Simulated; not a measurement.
# In2Ag2Se4, a composed functional: a self-consistent calculation at fixed positions

Program: an electronic-structure code (development build), plane waves with its own PAW datasets. The cell matches entry 1542210 of the Crystallography Open Database, at 1.033 times its volume per atom.

## Input

Lengths are in Å, energies in eV and positions fractional. Keys for the starting density, mixing and convergence are left out.

```yaml
crystal:
  lattice:
    - [-3.07831318, 3.07831318, 5.89883658]
    - [3.07831318, -3.07831318, 5.89883658]
    - [3.07831318, 3.07831318, -5.89883658]
  atoms:
    - { symbol: In, position: [0.5, 0.5, 0.0] }
    - { symbol: In, position: [0.25, 0.75, 0.5] }
    - { symbol: Ag, position: [0.0, 0.0, 0.0] }
    - { symbol: Ag, position: [0.75, 0.25, 0.5] }
    - { symbol: Se, position: [0.375, 0.375, 0.5] }
    - { symbol: Se, position: [0.625, 0.125, 0.0] }
    - { symbol: Se, position: [0.875, 0.875, 0.5] }
    - { symbol: Se, position: [0.125, 0.625, 0.0] }
kpoints:
  mp_grid: { grid: [2, 2, 3], shift: [0, 0, 0] }
magnetization:
  spin_polarized: false
scf:
  occupations: { method: fermi_dirac }
hamiltonian:
  pseudopotentials: { kind: paw }
  xc: { exchange: pbe, correlation: pbe, exx: { coeff: 0.138 } }
basis:
  ecutwfc: 420
```

## Result

The hybrid ran on the mesh above. Its free energy and density were then corrected to a 4×4×4 mesh, by adding the change that a PBE run showed between the two meshes.

- Free energy: -48266.3022 eV per cell, -6033.2878 eV per atom (its zero depends on the PAW datasets)
- Valence electrons: 128
- k-points at the start of the run: 6
- Spin: not polarised

Electrons near each atom are the smooth valence density's integral over a sphere (radii in Å: In 1.40, Ag 1.40, Se 1.40). The spheres may overlap, only waves up to 11 Å⁻¹ are summed, and the values aren't ionic charges.

| Atom | Electrons |
|---|---|
| In 1 | 11.44 |
| In 2 | 11.44 |
| Ag 3 | 18.10 |
| Ag 4 | 18.10 |
| Se 5 | 15.08 |
| Se 6 | 15.08 |
| Se 7 | 15.08 |
| Se 8 | 15.08 |

Long-wave Fourier components of the smooth valence density, as its integral over the cell times exp(-iG·r), in electrons:

| h k l | d, Å | Re | Im |
|---|---|---|---|
| 0 1 0 | 5.458 | 6.00 | -6.00 |
| 0 1 -1 | 5.458 | 6.00 | 6.00 |
| 1 0 0 | 5.458 | 6.00 | 6.00 |
| 1 0 -1 | 5.458 | 6.00 | -6.00 |
| 0 2 -1 | 3.503 | 44.8 | -47.8 |
| 1 1 0 | 3.503 | 44.8 | 47.8 |
| 1 1 -2 | 3.503 | 44.8 | 47.8 |
| 2 0 -1 | 3.503 | 44.8 | -47.8 |
| 1 2 -2 | 3.314 | 5.48 | -5.47 |
| 1 2 -1 | 3.314 | 5.47 | 5.48 |
| 2 1 -2 | 3.314 | 5.47 | 5.48 |
| 2 1 -1 | 3.314 | 5.48 | -5.47 |
| 1 -1 1 | 3.078 | -3.10 | 0.00 |
| 1 -1 -1 | 3.078 | -3.10 | 0.00 |

This state isn't known to be the ground state.
